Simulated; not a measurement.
# Tb2Al4Si4, a composed functional: a self-consistent calculation at fixed positions

Program: an electronic-structure code (development build), plane waves with its own PAW datasets. The cell is strained, with displaced atoms. It was generated, and needn't be a real material.

## Input

Lengths are in Å, energies in eV and positions fractional. Keys for the starting density, mixing and convergence are left out.

```yaml
crystal:
  lattice:
    - [6.357759, 3.666603, 0.028966]
    - [-2.105136, 3.642151, 0.01251]
    - [2.139283, 3.684639, 6.495331]
  atoms:
    - { symbol: Tb, position: [0.997002, 0.004898, 0.998415] }
    - { symbol: Tb, position: [0.496424, 0.515898, 0.010633] }
    - { symbol: Al, position: [0.350722, 0.677195, 0.636978] }
    - { symbol: Al, position: [0.852348, 0.186699, 0.637498] }
    - { symbol: Al, position: [0.158269, 0.835831, 0.335623] }
    - { symbol: Al, position: [0.652191, 0.338568, 0.35811] }
    - { symbol: Si, position: [0.029951, 0.356425, 0.268425] }
    - { symbol: Si, position: [0.547233, 0.867148, 0.261776] }
    - { symbol: Si, position: [0.450754, 0.123898, 0.744803] }
    - { symbol: Si, position: [0.96399, 0.633055, 0.743082] }
kpoints:
  mp_grid: { grid: [3, 5, 3], shift: [0.0, 0.0, 0.0] }
magnetization:
  spin_polarized: false
scf:
  occupations: { method: gaussian, width: 0.0104 }
  lower_state_search: "off"
hamiltonian:
  pseudopotentials: { kind: paw }
  xc: { exchange: { rpbe: 0.49, pbe: 0.51 }, correlation: pbe }
basis:
  ecutwfc: 420
```

## Result

- Free energy: -24595.9650 eV per cell, -2459.5965 eV per atom (its zero depends on the PAW datasets)
- Energy extrapolated to zero smearing: -24595.9629 eV per cell
- Valence electrons: 66
- k-points at the start of the run: 23
- Spin: not polarised

Electrons near each atom are the smooth valence density's integral over a sphere (radii in Å: Tb 1.40, Al 1.40, Si 1.40). The spheres may overlap, only waves up to 11 Å⁻¹ are summed, and the values aren't ionic charges.

| Atom | Electrons |
|---|---|
| Tb 1 | 16.93 |
| Tb 2 | 16.90 |
| Al 3 | 2.23 |
| Al 4 | 2.18 |
| Al 5 | 2.17 |
| Al 6 | 2.25 |
| Si 7 | 3.60 |
| Si 8 | 3.58 |
| Si 9 | 3.50 |
| Si 10 | 3.48 |

Long-wave Fourier components of the smooth valence density, as its integral over the cell times exp(-iG·r), in electrons:

| h k l | d, Å | Re | Im |
|---|---|---|---|
| 0 0 1 | 6.474 | 27.4 | -1.18 |
| 1 0 1 | 6.407 | 0.44 | 1.03 |
| 1 0 0 | 6.363 | 0.10 | -0.04 |
| 0 1 1 | 4.008 | 0.35 | 2.13 |
| 0 1 0 | 3.994 | 0.19 | 0.94 |
| 1 0 2 | 3.734 | -0.20 | 2.24 |
| 1 0 -1 | 3.708 | -0.23 | -1.14 |
| 2 0 1 | 3.670 | 20.6 | 0.33 |
| 1 -1 0 | 3.651 | 21.5 | 2.31 |
| 1 1 1 | 3.648 | 21.0 | -1.93 |
| 0 0 2 | 3.237 | 18.5 | -1.17 |
| 2 0 2 | 3.204 | 22.6 | -0.06 |
| 1 1 2 | 3.191 | 27.9 | -2.56 |
| 1 -1 -1 | 3.182 | 21.9 | 2.69 |

This state isn't known to be the ground state.
